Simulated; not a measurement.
# Se2Na2Cu2, a composed functional: a self-consistent calculation at fixed positions

Program: an electronic-structure code (development build), plane waves with its own PAW datasets. The cell matches entry 7221370 of the Crystallography Open Database, at 1.031 times its volume per atom.

## Input

Lengths are in Å, energies in eV and positions fractional. Keys for the starting density, mixing and convergence are left out.

```yaml
crystal:
  lattice:
    - [4.141531, 0.0, 0.0]
    - [0.0, 4.141531, 0.0]
    - [0.0, 0.0, 6.889083]
  atoms:
    - { symbol: Se, position: [0.25, 0.25, 0.723] }
    - { symbol: Se, position: [0.75, 0.75, 0.277] }
    - { symbol: Na, position: [0.25, 0.25, 0.151] }
    - { symbol: Na, position: [0.75, 0.75, 0.849] }
    - { symbol: Cu, position: [0.75, 0.25, 0.5] }
    - { symbol: Cu, position: [0.25, 0.75, 0.5] }
kpoints:
  mp_grid: { grid: [3, 3, 2], shift: [0, 0, 0] }
magnetization:
  spin_polarized: false
scf:
  occupations: { method: fermi_dirac }
hamiltonian:
  pseudopotentials: { kind: paw }
  xc: { preset: r2scan0, exx: 0.351 }
basis:
  ecutwfc: 500
```

## Result

The hybrid ran on the mesh above. Its free energy and density were then corrected to a 4×4×3 mesh, by adding the change that an r2SCAN run showed between the two meshes.

- Free energy: -27192.5206 eV per cell, -4532.0868 eV per atom (its zero depends on the PAW datasets)
- Valence electrons: 88
- k-points at the start of the run: 6
- Spin: not polarised

Electrons near each atom are the smooth valence density's integral over a sphere (radii in Å: Se 1.40, Na 1.40, Cu 1.40). The spheres may overlap, only waves up to 11 Å⁻¹ are summed, and the values aren't ionic charges.

| Atom | Electrons |
|---|---|
| Se 1 | 15.20 |
| Se 2 | 15.20 |
| Na 3 | 8.31 |
| Na 4 | 8.31 |
| Cu 5 | 18.47 |
| Cu 6 | 18.47 |

Long-wave Fourier components of the smooth valence density, as its integral over the cell times exp(-iG·r), in electrons:

| h k l | d, Å | Re | Im |
|---|---|---|---|
| 0 0 1 | 6.889 | -31.3 | 0.00 |
| 0 1 1 | 3.550 | 12.3 | 0.00 |
| 0 1 -1 | 3.550 | -12.3 | 0.00 |
| 1 0 1 | 3.550 | 12.3 | 0.00 |
| 1 0 -1 | 3.550 | -12.3 | 0.00 |
| 0 0 2 | 3.445 | 3.94 | 0.00 |
| 1 1 0 | 2.929 | -5.61 | 0.00 |
| 1 -1 0 | 2.929 | 5.61 | 0.00 |
| 1 1 1 | 2.695 | -32.0 | 0.00 |
| 1 1 -1 | 2.695 | -32.0 | 0.00 |
| 1 -1 1 | 2.695 | 32.0 | 0.00 |
| 1 -1 -1 | 2.695 | 32.0 | 0.00 |
| 0 1 2 | 2.648 | -18.5 | 0.00 |
| 0 1 -2 | 2.648 | 18.5 | 0.00 |

This state isn't known to be the ground state.
